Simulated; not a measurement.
# Pt3RhY2, r2SCAN: a self-consistent calculation at fixed positions

Program: an electronic-structure code (development build), plane waves with its own PAW datasets. The cell is a crystal's, with a point defect. It was generated, and needn't be a real material.

## Input

Lengths are in Å, energies in eV and positions fractional. Keys for the starting density, mixing and convergence are left out.

```yaml
crystal:
  lattice:
    - [0.054386, 3.84588, 3.772101]
    - [3.843562, 0.027534, 3.798954]
    - [3.825043, 3.854214, 0.046052]
  atoms:
    - { symbol: Pt, position: [0.639809, 0.608357, 0.633321] }
    - { symbol: Pt, position: [0.079721, 0.637665, 0.614868] }
    - { symbol: Pt, position: [0.629142, 0.638841, 0.105302] }
    - { symbol: Rh, position: [0.631562, 0.092733, 0.637914] }
    - { symbol: "Y", position: [0.988566, 0.023626, 0.993093] }
    - { symbol: "Y", position: [0.236012, 0.252492, 0.240795] }
kpoints:
  mp_grid: { grid: [4, 4, 4], shift: [0.5, 0.5, 0.5] }
magnetization:
  spin_polarized: false
scf:
  occupations: { method: fermi_dirac, width: 0.0425 }
  lower_state_search: "off"
hamiltonian:
  pseudopotentials: { kind: paw }
  xc: r2scan
basis:
  ecutwfc: 500
```

## Result

- Free energy: -51750.2840 eV per cell, -8625.0473 eV per atom (its zero depends on the PAW datasets)
- Energy extrapolated to zero smearing: -51750.2657 eV per cell
- Valence electrons: 93
- k-points at the start of the run: 32
- Spin: not polarised

Electrons near each atom are the smooth valence density's integral over a sphere (radii in Å: Pt 1.40, Rh 1.40, Y 1.40). The spheres may overlap, only waves up to 11 Å⁻¹ are summed, and the values aren't ionic charges.

| Atom | Electrons |
|---|---|
| Pt 1 | 17.27 |
| Pt 2 | 17.37 |
| Pt 3 | 17.26 |
| Rh 4 | 16.55 |
| Y 5 | 8.91 |
| Y 6 | 8.88 |

Long-wave Fourier components of the smooth valence density, as its integral over the cell times exp(-iG·r), in electrons:

| h k l | d, Å | Re | Im |
|---|---|---|---|
| 1 1 1 | 4.439 | -8.91 | -16.1 |
| 0 1 0 | 4.397 | -10.7 | 14.4 |
| 0 0 1 | 4.367 | -9.90 | 14.4 |
| 1 0 0 | 4.355 | -7.55 | 17.4 |
| 1 0 1 | 3.836 | -9.17 | -0.44 |
| 0 1 1 | 3.807 | -1.52 | -1.43 |
| 1 1 0 | 3.762 | -5.95 | -1.70 |
| 1 1 2 | 2.715 | 8.57 | 3.72 |
| 1 2 1 | 2.702 | 9.17 | -2.60 |
| 2 1 1 | 2.693 | 10.4 | -2.44 |
| 1 -1 0 | 2.689 | 9.57 | -0.96 |
| 0 1 -1 | 2.679 | 9.23 | -1.75 |
| 1 0 -1 | 2.650 | 9.08 | -0.39 |
| 2 1 2 | 2.321 | 18.0 | -10.3 |

This state isn't known to be the ground state.
